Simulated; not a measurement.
# Yb2Te2, PBE +U with spin-orbit coupling: a self-consistent calculation at fixed positions

Program: an electronic-structure code (development build), plane waves with its own PAW datasets. The cell is strained, with displaced atoms. It was generated, and needn't be a real material.

## Input

Lengths are in Å, energies in eV and positions fractional. Keys for the starting density, mixing and convergence are left out.

```yaml
crystal:
  lattice:
    - [-3.415428, 6.694333, 3.22731]
    - [3.35036, -0.074512, 3.311265]
    - [3.189934, 3.191463, 0.085914]
  atoms:
    - { symbol: Yb, position: [0.034649, 0.003362, 0.041456] }
    - { symbol: Yb, position: [0.466992, 0.480336, 0.967783] }
    - { symbol: Te, position: [0.283248, 0.725766, 0.579867] }
    - { symbol: Te, position: [0.754643, 0.175626, 0.579941] }
kpoints:
  mp_grid: { grid: [3, 5, 5], shift: [0.0, 0.5, 0.5] }
magnetization:
  noncollinear: true
  spin_orbit: true
scf:
  occupations: { method: cold, width: 0.0692 }
hamiltonian:
  pseudopotentials: { kind: paw_fr }
  xc: pbe
  hubbard:
    projectors: all-electron-ortho-atomic
    sites: [{ species: Yb, l: f, u: 2.16, j: 0.43 }]
basis:
  ecutwfc: 420
```

## Result

- Free energy: -41591.2909 eV per cell, -10397.8227 eV per atom (its zero depends on the PAW datasets)
- Energy extrapolated to zero smearing: -41591.2909 eV per cell
- Valence electrons: 80
- k-points at the start of the run: 38
- Spin: spinor wavefunctions, with every site's spin moment under 0.01 μB

Electrons near each atom are the smooth valence density's integral over a sphere (radii in Å: Yb 1.40, Te 1.40). The spheres may overlap, only waves up to 11 Å⁻¹ are summed, and the values aren't ionic charges.

| Atom | Electrons |
|---|---|
| Yb 1 | 21.96 |
| Yb 2 | 22.18 |
| Te 3 | 14.37 |
| Te 4 | 14.14 |

Eigenvalues of the Hubbard occupation matrices (spin and orbital together):

- Yb 1 4f: 0.99 0.99 0.99 0.99 0.99 0.99 0.99 0.99 1.00 1.00 1.00 1.00 1.00 1.00
- Yb 2 4f: 0.98 0.98 0.99 0.99 0.99 0.99 0.99 0.99 1.00 1.00 1.00 1.00 1.00 1.00

Long-wave Fourier components of the smooth valence density, as the integral over the cell of the density times exp(-iG·r), in electrons:

| h k l | d, Å | Re | Im |
|---|---|---|---|
| 1 0 0 | 7.637 | -2.67 | -8.97 |
| 0 1 0 | 3.969 | 3.59 | -1.61 |
| 0 1 1 | 3.938 | -3.36 | -10.6 |
| 1 -1 0 | 3.885 | 16.1 | 7.50 |
| 1 0 1 | 3.864 | 1.16 | -17.3 |
| 2 0 0 | 3.819 | 12.1 | 4.96 |
| 1 1 1 | 3.771 | 11.3 | 7.28 |
| 0 0 1 | 3.640 | 16.2 | 9.60 |
| 2 0 1 | 3.283 | 42.1 | -14.5 |
| 1 -1 -1 | 3.280 | 54.7 | 0.53 |
| 1 1 0 | 3.245 | 52.2 | 5.20 |
| 2 -1 0 | 3.111 | -0.31 | -11.9 |
| 2 1 1 | 3.009 | 5.97 | -24.7 |
| 1 0 -1 | 2.908 | 1.46 | 1.27 |

This state isn't known to be the ground state.
